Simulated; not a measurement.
# Al3Ga2Ag2, r2SCAN: a self-consistent calculation at fixed positions

Program: an electronic-structure code (development build), plane waves with its own PAW datasets. The cell is a crystal's, with a point defect. It was generated, and needn't be a real material.

## Input

Lengths are in Å, energies in eV and positions fractional. Keys for the starting density, mixing and convergence are left out.

```yaml
crystal:
  lattice:
    - [3.580406, 3.648276, -0.028827]
    - [4.061125, -4.130014, 0.313402]
    - [3.505674, -0.023754, -4.386246]
  atoms:
    - { symbol: Al, position: [0.006615, 0.637439, 0.819942] }
    - { symbol: Al, position: [0.697387, 0.017089, 0.295273] }
    - { symbol: Ga, position: [0.607289, 0.405592, 0.999682] }
    - { symbol: Ga, position: [0.419288, 0.625792, 0.452432] }
    - { symbol: Al, position: [0.467752, 0.300326, 0.747218] }
    - { symbol: Ag, position: [0.063657, 0.89613, 0.955534] }
    - { symbol: Ag, position: [0.962217, 0.105777, 0.465869] }
kpoints:
  mp_grid: { grid: [4, 4, 4], shift: [0.5, 0.0, 0.0] }
magnetization:
  spin_polarized: false
scf:
  occupations: { method: fermi_dirac, width: 0.0192 }
  lower_state_search: "off"
hamiltonian:
  pseudopotentials: { kind: paw }
  xc: r2scan
basis:
  ecutwfc: 500
```

## Result

- Free energy: -24400.2838 eV per cell, -3485.7548 eV per atom (its zero depends on the PAW datasets)
- Energy extrapolated to zero smearing: -24400.2805 eV per cell
- Valence electrons: 73
- k-points at the start of the run: 32
- Spin: not polarised

Electrons near each atom are the smooth valence density's integral over a sphere (radii in Å: Al 1.40, Ga 1.40, Ag 1.40). The spheres may overlap, only waves up to 11 Å⁻¹ are summed, and the values aren't ionic charges.

| Atom | Electrons |
|---|---|
| Al 1 | 3.34 |
| Al 2 | 2.72 |
| Ga 3 | 12.59 |
| Ga 4 | 12.50 |
| Al 5 | 2.62 |
| Ag 6 | 18.44 |
| Ag 7 | 18.22 |

Long-wave Fourier components of the smooth valence density, as its integral over the cell times exp(-iG·r), in electrons:

| h k l | d, Å | Re | Im |
|---|---|---|---|
| 0 1 0 | 5.174 | 8.56 | 1.06 |
| 0 1 1 | 4.569 | -4.81 | 5.92 |
| 0 0 1 | 4.502 | 0.41 | -0.75 |
| 1 0 0 | 4.466 | 11.1 | 0.21 |
| 1 0 1 | 4.423 | 2.83 | 5.80 |
| 1 -1 0 | 3.856 | 21.5 | -1.90 |
| 1 1 1 | 3.782 | -2.76 | 9.24 |
| 1 -1 1 | 3.057 | 7.67 | -38.5 |
| 1 1 0 | 3.047 | 41.6 | -3.92 |
| 0 2 1 | 2.873 | -4.98 | 39.1 |
| 0 1 -1 | 2.823 | 0.12 | 1.90 |
| 1 -1 -1 | 2.815 | -9.54 | -35.5 |
| 1 1 2 | 2.765 | 36.7 | 9.81 |
| 1 0 -1 | 2.601 | -1.04 | -0.30 |

This state isn't known to be the ground state.
